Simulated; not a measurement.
# Br8Pb4, PBE: a self-consistent calculation at fixed positions

Program: an electronic-structure code (development build), plane waves with its own PAW datasets. The cell is a slab in vacuum. It was generated, and needn't be a real material.

## Input

Lengths are in Å, energies in eV and positions fractional. Keys for the starting density, mixing and convergence are left out.

```yaml
crystal:
  lattice:
    - [4.737962, 0.0, 0.0]
    - [0.014302, 8.089208, 0.0]
    - [0.0, 0.0, 18.997969]
  atoms:
    - { symbol: Br, position: [0.21508, 0.840903, 0.033033] }
    - { symbol: Br, position: [0.739411, 0.16252, 0.483522] }
    - { symbol: Br, position: [0.247206, 0.372677, 0.192655] }
    - { symbol: Br, position: [0.708462, 0.623229, 0.284025] }
    - { symbol: Br, position: [0.196208, 0.482167, 0.415773] }
    - { symbol: Br, position: [0.672807, 0.488091, 0.093186] }
    - { symbol: Br, position: [0.289922, 0.987403, 0.331908] }
    - { symbol: Br, position: [0.711279, 0.044859, 0.154253] }
    - { symbol: Pb, position: [0.228315, 0.240669, 0.073987] }
    - { symbol: Pb, position: [0.746768, 0.764831, 0.461302] }
    - { symbol: Pb, position: [0.310433, 0.751965, 0.206302] }
    - { symbol: Pb, position: [0.788969, 0.256437, 0.298597] }
kpoints:
  mp_grid: { grid: [4, 3, 1], shift: [0.5, 0.5, 0.0] }
magnetization:
  spin_polarized: false
scf:
  occupations: { method: fermi_dirac }
  lower_state_search: "off"
hamiltonian:
  pseudopotentials: { kind: paw }
  xc: pbe
basis:
  ecutwfc: 420
```

## Result

- Free energy: -69897.4159 eV per cell, -5824.7847 eV per atom (its zero depends on the PAW datasets)
- Energy extrapolated to zero smearing: -69897.3767 eV per cell
- Valence electrons: 112
- k-points at the start of the run: 6
- Spin: not polarised

Electrons near each atom are the smooth valence density's integral over a sphere (radii in Å: Br 1.40, Pb 1.40). The spheres may overlap, only waves up to 11 Å⁻¹ are summed, and the values aren't ionic charges.

| Atom | Electrons |
|---|---|
| Br 1 | 5.96 |
| Br 2 | 5.94 |
| Br 3 | 6.21 |
| Br 4 | 6.13 |
| Br 5 | 5.96 |
| Br 6 | 6.06 |
| Br 7 | 6.02 |
| Br 8 | 6.02 |
| Pb 9 | 11.87 |
| Pb 10 | 11.65 |
| Pb 11 | 11.82 |
| Pb 12 | 11.72 |

Long-wave Fourier components of the smooth valence density, as the integral over the cell of the density times exp(-iG·r), in electrons:

| h k l | d, Å | Re | Im |
|---|---|---|---|
| 0 0 1 | 18.998 | -0.18 | -69.7 |
| 0 0 2 | 9.499 | -0.70 | -7.26 |
| 0 1 0 | 8.089 | -0.68 | -2.71 |
| 0 1 1 | 7.443 | -3.64 | -5.13 |
| 0 1 -1 | 7.443 | 3.05 | -11.6 |
| 0 0 3 | 6.333 | -9.14 | -14.9 |
| 0 1 2 | 6.159 | -0.99 | 1.65 |
| 0 1 -2 | 6.159 | 9.42 | 1.77 |
| 0 1 3 | 4.986 | -4.56 | -9.91 |
| 0 1 -3 | 4.986 | 6.09 | -11.3 |
| 0 0 4 | 4.750 | 10.9 | -2.74 |
| 1 0 0 | 4.738 | -3.63 | 0.05 |
| 1 0 1 | 4.597 | -4.38 | -19.9 |
| 1 0 -1 | 4.597 | 0.36 | -28.0 |

This state isn't known to be the ground state.
